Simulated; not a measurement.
# W2Co2O8, PBE: a self-consistent calculation at fixed positions

Program: an electronic-structure code (development build), plane waves with its own PAW datasets. The cell is a known structure type with other elements put in, at an estimated volume. It was generated, and needn't be a real material.

## Input

Lengths are in Å, energies in eV and positions fractional. Keys for the starting density, mixing and convergence are left out.

```yaml
crystal:
  lattice:
    - [4.70518246, 0.0, 0.0]
    - [0.0, 5.74157865, 0.0]
    - [-0.04513484, 0.0, 4.9635747]
  atoms:
    - { symbol: W, position: [0.0, 0.185, 0.25], spin: 1.0 }
    - { symbol: W, position: [0.0, 0.815, 0.75], spin: 1.0 }
    - { symbol: Co, position: [0.5, 0.67338, 0.25], spin: 3.0 }
    - { symbol: Co, position: [0.5, 0.32662, 0.75], spin: 3.0 }
    - { symbol: O, position: [0.2179, 0.8928, 0.0646] }
    - { symbol: O, position: [0.7821, 0.8928, 0.4354] }
    - { symbol: O, position: [0.7821, 0.1072, 0.9354] }
    - { symbol: O, position: [0.2179, 0.1072, 0.5646] }
    - { symbol: O, position: [0.2551, 0.3772, 0.1021] }
    - { symbol: O, position: [0.7449, 0.3772, 0.3979] }
    - { symbol: O, position: [0.7449, 0.6228, 0.8979] }
    - { symbol: O, position: [0.2551, 0.6228, 0.6021] }
kpoints:
  mp_grid: { grid: [4, 3, 4], shift: [0.0, 0.0, 0.0] }
magnetization:
  spin_polarized: true
scf:
  occupations: { method: fermi_dirac }
hamiltonian:
  pseudopotentials: { kind: paw }
  xc: pbe
basis:
  ecutwfc: 420
```

## Result

- Free energy: -35561.6695 eV per cell, -2963.4725 eV per atom (its zero depends on the PAW datasets)
- Energy extrapolated to zero smearing: -35561.6094 eV per cell
- Valence electrons: 110
- k-points at the start of the run: 20
- Spin: collinear
- Total spin moment of the cell: about 6.0 μB

Electrons near each atom are the smooth valence density's integral over a sphere (radii in Å: W 1.40, Co 1.39, O 0.95). The spheres may overlap, only waves up to 11 Å⁻¹ are summed, and the values aren't ionic charges. The spin moments are the program's own, from other spheres that don't overlap.

| Atom | Electrons | Spin moment, μB |
|---|---|---|
| W 1 | 13.57 | 0.02 |
| W 2 | 13.57 | 0.02 |
| Co 3 | 16.35 | 2.46 |
| Co 4 | 16.35 | 2.46 |
| O 5 | 5.77 | 0.07 |
| O 6 | 5.77 | 0.07 |
| O 7 | 5.77 | 0.07 |
| O 8 | 5.77 | 0.07 |
| O 9 | 5.78 | 0.07 |
| O 10 | 5.78 | 0.07 |
| O 11 | 5.78 | 0.07 |
| O 12 | 5.78 | 0.07 |

Long-wave Fourier components of the smooth valence density, as its integral over the cell times exp(-iG·r), in electrons:

| h k l | d, Å | Re | Im |
|---|---|---|---|
| 0 1 0 | 5.742 | -3.76 | 0.00 |
| 1 0 0 | 4.705 | -5.29 | 0.00 |
| 0 1 1 | 3.755 | 4.69 | 0.00 |
| 0 1 -1 | 3.755 | -4.69 | 0.00 |
| 1 1 0 | 3.639 | 22.7 | 0.00 |
| 1 -1 0 | 3.639 | 22.7 | 0.00 |
| 1 1 -1 | 2.945 | 33.5 | 0.00 |
| 1 -1 -1 | 2.945 | -33.5 | 0.00 |
| 1 1 1 | 2.925 | -33.2 | 0.00 |
| 1 -1 1 | 2.925 | 33.2 | 0.00 |
| 0 2 0 | 2.871 | -19.0 | 0.00 |
| 0 2 1 | 2.485 | -11.4 | 0.00 |
| 0 2 -1 | 2.485 | 11.4 | 0.00 |
| 0 0 2 | 2.482 | -18.6 | 0.00 |

This state isn't known to be the ground state.
